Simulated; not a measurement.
# Bi4Pt2, HSE06: a self-consistent calculation at fixed positions

Program: an electronic-structure code (development build), plane waves with its own PAW datasets. The cell is a known structure type with other elements put in, at an estimated volume. It was generated, and needn't be a real material.

## Input

Lengths are in Å, energies in eV and positions fractional. Keys for the starting density, mixing and convergence are left out.

```yaml
crystal:
  lattice:
    - [0.0, 4.283544, 0.0]
    - [6.420277, -2.141772, 0.0]
    - [1.243588, 0.0, -5.572639]
  atoms:
    - { symbol: Bi, position: [0.156, 0.312, 0.679] }
    - { symbol: Bi, position: [0.844, 0.688, 0.321] }
    - { symbol: Bi, position: [0.576, 0.152, 0.204] }
    - { symbol: Bi, position: [0.424, 0.848, 0.796] }
    - { symbol: Pt, position: [0.226, 0.452, 0.18] }
    - { symbol: Pt, position: [0.774, 0.548, 0.82] }
kpoints:
  mp_grid: { grid: [3, 2, 2], shift: [0, 0, 0] }
magnetization:
  spin_polarized: false
scf:
  occupations: { method: fermi_dirac, width: 0.0607 }
hamiltonian:
  pseudopotentials: { kind: paw }
  xc: hse06
basis:
  ecutwfc: 420
```

## Result

The hybrid ran on the mesh above. Its free energy and density were then corrected to a 5×3×3 mesh, by adding the change that a PBE run showed between the two meshes.

- Free energy: -74653.3205 eV per cell, -12442.2201 eV per atom (its zero depends on the PAW datasets)
- Valence electrons: 96
- k-points at the start of the run: 8
- Spin: not polarised

Electrons near each atom are the smooth valence density's integral over a sphere (radii in Å: Bi 1.40, Pt 1.40). The spheres may overlap, only waves up to 11 Å⁻¹ are summed, and the values aren't ionic charges.

| Atom | Electrons |
|---|---|
| Bi 1 | 12.78 |
| Bi 2 | 12.78 |
| Bi 3 | 12.78 |
| Bi 4 | 12.78 |
| Pt 5 | 17.07 |
| Pt 6 | 17.07 |

Long-wave Fourier components of the smooth valence density, as its integral over the cell times exp(-iG·r), in electrons:

| h k l | d, Å | Re | Im |
|---|---|---|---|
| 0 1 0 | 6.266 | -25.4 | 0.00 |
| 0 0 1 | 5.573 | 9.61 | 0.00 |
| 0 1 1 | 4.704 | -11.1 | 0.00 |
| 1 0 0 | 4.053 | -2.67 | 0.00 |
| 1 -1 0 | 4.053 | -2.68 | 0.00 |
| 0 1 -1 | 3.776 | 1.87 | 0.00 |
| 1 0 1 | 3.394 | -7.80 | 0.00 |
| 1 -1 -1 | 3.394 | -7.79 | 0.00 |
| 1 0 -1 | 3.173 | -6.04 | 0.00 |
| 1 -1 1 | 3.173 | -6.05 | 0.00 |
| 0 2 0 | 3.133 | 1.49 | 0.00 |
| 0 2 1 | 3.027 | -2.13 | 0.00 |
| 1 1 0 | 2.991 | -27.0 | 0.00 |
| 1 -2 0 | 2.991 | -27.0 | 0.00 |

This state isn't known to be the ground state.
